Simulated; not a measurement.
# Cu2La2Se2O2, a composed functional: a self-consistent calculation at fixed positions

Program: an electronic-structure code (development build), plane waves with its own PAW datasets. The cell is strained, with displaced atoms. It was generated, and needn't be a real material.

## Input

Lengths are in Å, energies in eV and positions fractional. Keys for the starting density, mixing and convergence are left out.

```yaml
crystal:
  lattice:
    - [3.915448, 0.032413, 0.058027]
    - [0.032413, 4.059426, 0.021599]
    - [0.125518, 0.046721, 9.18479]
  atoms:
    - { symbol: Cu, position: [0.269456, 0.694288, 0.504672] }
    - { symbol: Cu, position: [0.776195, 0.229392, 0.496741] }
    - { symbol: La, position: [0.27593, 0.175732, 0.135958] }
    - { symbol: La, position: [0.728922, 0.774117, 0.855645] }
    - { symbol: Se, position: [0.29643, 0.279788, 0.649665] }
    - { symbol: Se, position: [0.750023, 0.719584, 0.312937] }
    - { symbol: O, position: [0.209411, 0.783282, 0.971753] }
    - { symbol: O, position: [0.748352, 0.316162, 0.9991] }
kpoints:
  mp_grid: { grid: [5, 5, 2], shift: [0.5, 0.0, 0.5] }
magnetization:
  spin_polarized: false
scf:
  occupations: { method: fermi_dirac }
  lower_state_search: "off"
hamiltonian:
  pseudopotentials: { kind: paw }
  xc: { exchange: { b88: 0.42, pbe: 0.58 }, correlation: pbe }
basis:
  ecutwfc: 420
```

## Result

- Free energy: -37871.5036 eV per cell, -4733.9379 eV per atom (its zero depends on the PAW datasets)
- Energy extrapolated to zero smearing: -37871.5035 eV per cell
- Valence electrons: 104
- k-points at the start of the run: 25
- Spin: not polarised

Electrons near each atom are the smooth valence density's integral over a sphere (radii in Å: Cu 1.40, La 1.40, Se 1.40, O 0.95). The spheres may overlap, only waves up to 11 Å⁻¹ are summed, and the values aren't ionic charges.

| Atom | Electrons |
|---|---|
| Cu 1 | 18.70 |
| Cu 2 | 18.56 |
| La 3 | 8.31 |
| La 4 | 8.41 |
| Se 5 | 15.36 |
| Se 6 | 15.13 |
| O 7 | 5.77 |
| O 8 | 5.70 |

Long-wave Fourier components of the smooth valence density, as its integral over the cell times exp(-iG·r), in electrons:

| h k l | d, Å | Re | Im |
|---|---|---|---|
| 0 0 1 | 9.182 | -27.7 | -0.20 |
| 0 0 2 | 4.591 | 27.9 | -1.71 |
| 0 1 0 | 4.059 | -5.68 | 0.06 |
| 1 0 0 | 3.914 | -3.42 | 0.68 |
| 0 1 1 | 3.726 | 18.1 | 2.74 |
| 0 1 -1 | 3.699 | -4.61 | 4.58 |
| 1 0 1 | 3.638 | 15.8 | -0.32 |
| 1 0 -1 | 3.564 | -12.5 | 4.91 |
| 0 0 3 | 3.061 | -7.31 | 9.97 |
| 0 1 2 | 3.056 | -28.3 | -5.70 |
| 0 1 -2 | 3.026 | 23.2 | -5.50 |
| 1 0 2 | 3.021 | -22.8 | -0.85 |
| 1 0 -2 | 2.938 | 27.7 | -8.12 |
| 1 1 0 | 2.840 | 9.65 | 3.03 |

This state isn't known to be the ground state.
